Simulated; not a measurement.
# P2Ir2Cr, a composed functional: a self-consistent calculation at fixed positions

Program: an electronic-structure code (development build), plane waves with its own PAW datasets. The cell is a known structure type with other elements put in, at an estimated volume. It was generated, and needn't be a real material.

## Input

Lengths are in Å, energies in eV and positions fractional. Keys for the starting density, mixing and convergence are left out.

```yaml
crystal:
  lattice:
    - [0.0, 3.546141, 0.0]
    - [3.546141, 0.0, 0.0]
    - [1.77307, 1.77307, -5.649022]
  atoms:
    - { symbol: P, position: [0.3523, 0.3523, 0.2954] }
    - { symbol: P, position: [0.6477, 0.6477, 0.7046] }
    - { symbol: Ir, position: [0.75, 0.25, 0.5] }
    - { symbol: Ir, position: [0.25, 0.75, 0.5] }
    - { symbol: Cr, position: [0.0, 0.0, 0.0] }
kpoints:
  mp_grid: { grid: [5, 5, 3], shift: [0.0, 0.0, 0.5] }
magnetization:
  spin_polarized: false
scf:
  occupations: { method: fermi_dirac }
  lower_state_search: "off"
hamiltonian:
  pseudopotentials: { kind: paw }
  xc: { exchange: r2scan, correlation: pbe }
basis:
  ecutwfc: 500
```

## Result

- Free energy: -28787.2602 eV per cell, -5757.4520 eV per atom (its zero depends on the PAW datasets)
- Energy extrapolated to zero smearing: -28787.1757 eV per cell
- Valence electrons: 58
- k-points at the start of the run: 24
- Spin: not polarised

Electrons near each atom are the smooth valence density's integral over a sphere (radii in Å: P 1.39, Ir 1.40, Cr 1.40). The spheres may overlap, only waves up to 11 Å⁻¹ are summed, and the values aren't ionic charges.

| Atom | Electrons |
|---|---|
| P 1 | 6.66 |
| P 2 | 6.66 |
| Ir 3 | 17.59 |
| Ir 4 | 17.59 |
| Cr 5 | 12.73 |

Long-wave Fourier components of the smooth valence density, as its integral over the cell times exp(-iG·r), in electrons:

| h k l | d, Å | Re | Im |
|---|---|---|---|
| 0 0 1 | 5.649 | -18.7 | 0.00 |
| 0 1 0 | 3.383 | 7.28 | 0.00 |
| 0 1 1 | 3.383 | 7.28 | 0.00 |
| 1 0 0 | 3.383 | 7.28 | 0.00 |
| 1 0 1 | 3.383 | 7.28 | 0.00 |
| 0 0 2 | 2.825 | 25.3 | 0.00 |
| 0 1 2 | 2.582 | 10.7 | 0.00 |
| 1 0 2 | 2.582 | 10.7 | 0.00 |
| 0 1 -1 | 2.582 | 10.7 | 0.00 |
| 1 0 -1 | 2.582 | 10.7 | 0.00 |
| 1 1 1 | 2.507 | -6.00 | 0.00 |
| 1 -1 0 | 2.507 | -6.00 | 0.00 |
| 1 1 0 | 2.292 | 21.6 | 0.00 |
| 1 1 2 | 2.292 | 21.6 | 0.00 |

This state isn't known to be the ground state.
